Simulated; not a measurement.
# Fe2C2O6, r2SCAN +U: a self-consistent calculation at fixed positions

Program: an electronic-structure code (development build), plane waves with its own PAW datasets. The cell is disordered. It was generated, and needn't be a real material.

## Input

Lengths are in Å, energies in eV and positions fractional. Keys for the starting density, mixing and convergence are left out.

```yaml
crystal:
  lattice:
    - [4.45361, 0.947036, 0.284651]
    - [-0.184372, 4.476922, -0.491283]
    - [-0.291217, 0.031151, 4.06873]
  atoms:
    - { symbol: Fe, position: [0.790838, 0.155091, 0.585462], spin: 4.0 }
    - { symbol: Fe, position: [0.39607, 0.260203, 0.097972], spin: 4.0 }
    - { symbol: C, position: [0.12694, 0.690741, 0.36694] }
    - { symbol: C, position: [0.009349, 0.611217, 0.805939] }
    - { symbol: O, position: [0.960742, 0.962856, 0.083843] }
    - { symbol: O, position: [0.824677, 0.514073, 0.17139] }
    - { symbol: O, position: [0.23364, 0.920898, 0.734051] }
    - { symbol: O, position: [0.543264, 0.764823, 0.959323] }
    - { symbol: O, position: [0.396668, 0.519925, 0.658693] }
    - { symbol: O, position: [0.474168, 0.852987, 0.386871] }
kpoints:
  mp_grid: { grid: [4, 4, 5], shift: [0.0, 0.5, 0.0] }
magnetization:
  spin_polarized: true
scf:
  occupations: { method: fermi_dirac }
  lower_state_search: "off"
hamiltonian:
  pseudopotentials: { kind: paw }
  xc: r2scan
  hubbard:
    projectors: all-electron-ortho-atomic
    sites: [{ species: Fe, l: d, u_eff: 3.53 }]
basis:
  ecutwfc: 500
```

## Result

- Free energy: -12851.4077 eV per cell, -1285.1408 eV per atom (its zero depends on the PAW datasets)
- Energy extrapolated to zero smearing: -12851.3550 eV per cell
- Valence electrons: 76
- k-points at the start of the run: 40
- Spin: collinear
- Total spin moment of the cell: about 6.8 μB

Electrons near each atom are the smooth valence density's integral over a sphere (radii in Å: Fe 1.40, C 1.06, O 0.95). The spheres may overlap, only waves up to 11 Å⁻¹ are summed, and the values aren't ionic charges. The spin moments are the program's own, from other spheres that don't overlap.

| Atom | Electrons | Spin moment, μB |
|---|---|---|
| Fe 1 | 15.07 | 3.47 |
| Fe 2 | 15.13 | 3.47 |
| C 3 | 3.50 | -0.10 |
| C 4 | 3.37 | 0.03 |
| O 5 | 5.60 | -0.04 |
| O 6 | 5.54 | -0.06 |
| O 7 | 5.64 | -0.10 |
| O 8 | 5.50 | -0.08 |
| O 9 | 5.63 | -0.22 |
| O 10 | 5.56 | 0.05 |

Long-wave Fourier components of the smooth valence density, as its integral over the cell times exp(-iG·r), in electrons:

| h k l | d, Å | Re | Im |
|---|---|---|---|
| 1 0 0 | 4.503 | -8.48 | 0.72 |
| 0 1 0 | 4.428 | 6.13 | -5.73 |
| 0 0 1 | 4.059 | 3.00 | -0.17 |
| 1 1 0 | 3.444 | 8.32 | 6.19 |
| 0 1 -1 | 3.151 | -2.10 | -3.02 |
| 1 0 1 | 3.030 | -5.31 | -4.84 |
| 1 0 -1 | 3.000 | -3.46 | -10.6 |
| 1 -1 0 | 2.932 | -1.70 | 0.24 |
| 0 1 1 | 2.856 | -5.84 | 2.86 |
| 1 1 -1 | 2.721 | -15.8 | -11.0 |
| 1 1 1 | 2.541 | -12.2 | 13.9 |
| 1 -1 1 | 2.462 | 6.75 | -18.5 |
| 1 -1 -1 | 2.300 | 22.9 | -8.01 |
| 2 0 0 | 2.252 | 0.37 | 18.4 |

This state isn't known to be the ground state.
